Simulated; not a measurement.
# SnCl3, LDA: a self-consistent calculation at fixed positions

Program: an electronic-structure code (development build), plane waves with its own PAW datasets. The cell is a known structure type with other elements put in, at an estimated volume. It was generated, and needn't be a real material.

## Input

Lengths are in Å, energies in eV and positions fractional. Keys for the starting density, mixing and convergence are left out.

```yaml
crystal:
  lattice:
    - [4.601806, 0.0, 0.0]
    - [0.0, 4.601806, 0.0]
    - [0.0, 0.0, 4.601806]
  atoms:
    - { symbol: Sn, position: [0.0, 0.0, 0.0] }
    - { symbol: Cl, position: [0.0, 0.5, 0.5] }
    - { symbol: Cl, position: [0.5, 0.0, 0.5] }
    - { symbol: Cl, position: [0.5, 0.5, 0.0] }
kpoints:
  mp_grid: { grid: [4, 4, 4], shift: [0.0, 0.0, 0.0] }
magnetization:
  spin_polarized: false
scf:
  occupations: { method: fermi_dirac, width: 0.1314 }
  lower_state_search: "off"
hamiltonian:
  pseudopotentials: { kind: paw }
  xc: lda
basis:
  ecutwfc: 420
```

## Result

- Free energy: -9013.0336 eV per cell, -2253.2584 eV per atom (its zero depends on the PAW datasets)
- Energy extrapolated to zero smearing: -9012.9062 eV per cell
- Valence electrons: 35
- k-points at the start of the run: 10
- Spin: not polarised

Electrons near each atom are the smooth valence density's integral over a sphere (radii in Å: Sn 1.40, Cl 1.28). The spheres may overlap, only waves up to 11 Å⁻¹ are summed, and the values aren't ionic charges.

| Atom | Electrons |
|---|---|
| Sn 1 | 11.74 |
| Cl 2 | 6.02 |
| Cl 3 | 6.02 |
| Cl 4 | 6.02 |

Long-wave Fourier components of the smooth valence density, as its integral over the cell times exp(-iG·r), in electrons:

| h k l | d, Å | Re | Im |
|---|---|---|---|
| 0 0 1 | 4.602 | 5.22 | 0.00 |
| 0 1 0 | 4.602 | 5.22 | 0.00 |
| 1 0 0 | 4.602 | 5.22 | 0.00 |
| 0 1 1 | 3.254 | 4.69 | 0.00 |
| 0 1 -1 | 3.254 | 4.69 | 0.00 |
| 1 0 1 | 3.254 | 4.69 | 0.00 |
| 1 0 -1 | 3.254 | 4.69 | 0.00 |
| 1 1 0 | 3.254 | 4.69 | 0.00 |
| 1 -1 0 | 3.254 | 4.69 | 0.00 |
| 1 1 1 | 2.657 | 15.7 | 0.00 |
| 1 1 -1 | 2.657 | 15.7 | 0.00 |
| 1 -1 1 | 2.657 | 15.7 | 0.00 |
| 1 -1 -1 | 2.657 | 15.7 | 0.00 |
| 0 0 2 | 2.301 | 12.5 | 0.00 |

This state isn't known to be the ground state.
